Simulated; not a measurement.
# Cl6Cu4Cs2, PBE: a self-consistent calculation at fixed positions

Program: an electronic-structure code (development build), plane waves with its own PAW datasets. The cell is strained, with displaced atoms. It was generated, and needn't be a real material.

## Input

Lengths are in Å, energies in eV and positions fractional. Keys for the starting density, mixing and convergence are left out.

```yaml
crystal:
  lattice:
    - [4.781246, 5.990059, -0.001485]
    - [4.783269, -5.991674, -0.000328]
    - [0.001072, 0.000546, -5.652179]
  atoms:
    - { symbol: Cl, position: [0.616424, 0.821529, 0.754144] }
    - { symbol: Cl, position: [0.384848, 0.182572, 0.25276] }
    - { symbol: Cl, position: [0.820505, 0.615474, 0.246707] }
    - { symbol: Cl, position: [0.182473, 0.382367, 0.746487] }
    - { symbol: Cu, position: [0.844407, 0.839032, 0.992135] }
    - { symbol: Cu, position: [0.164362, 0.161755, 0.494029] }
    - { symbol: Cu, position: [0.164112, 0.16141, 0.999421] }
    - { symbol: Cu, position: [0.833576, 0.833179, 0.502322] }
    - { symbol: Cs, position: [0.679452, 0.316847, 0.759023] }
    - { symbol: Cs, position: [0.316453, 0.683421, 0.249138] }
    - { symbol: Cl, position: [0.116735, 0.875333, 0.746201] }
    - { symbol: Cl, position: [0.879253, 0.121177, 0.249521] }
kpoints:
  mp_grid: { grid: [3, 3, 3], shift: [0.5, 0.5, 0.0] }
magnetization:
  spin_polarized: false
scf:
  occupations: { method: fermi_dirac }
  lower_state_search: "off"
hamiltonian:
  pseudopotentials: { kind: paw }
  xc: pbe
basis:
  ecutwfc: 420
```

## Result

- Free energy: -44330.3174 eV per cell, -3694.1931 eV per atom (its zero depends on the PAW datasets)
- Energy extrapolated to zero smearing: -44330.3174 eV per cell
- Valence electrons: 136
- k-points at the start of the run: 14
- Spin: not polarised

Electrons near each atom are the smooth valence density's integral over a sphere (radii in Å: Cl 1.28, Cu 1.40, Cs 1.40). The spheres may overlap, only waves up to 11 Å⁻¹ are summed, and the values aren't ionic charges.

| Atom | Electrons |
|---|---|
| Cl 1 | 6.35 |
| Cl 2 | 6.35 |
| Cl 3 | 6.33 |
| Cl 4 | 6.33 |
| Cu 5 | 18.66 |
| Cu 6 | 18.70 |
| Cu 7 | 18.63 |
| Cu 8 | 18.67 |
| Cs 9 | 6.67 |
| Cs 10 | 6.67 |
| Cl 11 | 6.24 |
| Cl 12 | 6.22 |

Long-wave Fourier components of the smooth valence density, as its integral over the cell times exp(-iG·r), in electrons:

| h k l | d, Å | Re | Im |
|---|---|---|---|
| 0 1 0 | 7.476 | 36.7 | 0.24 |
| 1 0 0 | 7.474 | 36.7 | -0.36 |
| 1 -1 0 | 5.991 | 69.2 | -1.36 |
| 0 0 1 | 5.652 | 0.31 | 0.51 |
| 1 1 0 | 4.782 | -28.8 | 0.63 |
| 0 1 1 | 4.509 | -1.16 | 0.03 |
| 1 0 1 | 4.509 | -0.61 | 0.27 |
| 0 1 -1 | 4.508 | 1.90 | -0.66 |
| 1 0 -1 | 4.507 | 2.06 | -0.11 |
| 1 -1 1 | 4.112 | -1.98 | 0.11 |
| 1 -1 -1 | 4.111 | 1.57 | -1.25 |
| 0 2 0 | 3.738 | -39.3 | -0.27 |
| 2 0 0 | 3.737 | -38.5 | 0.50 |
| 1 -2 0 | 3.686 | 36.1 | -0.27 |

This state isn't known to be the ground state.
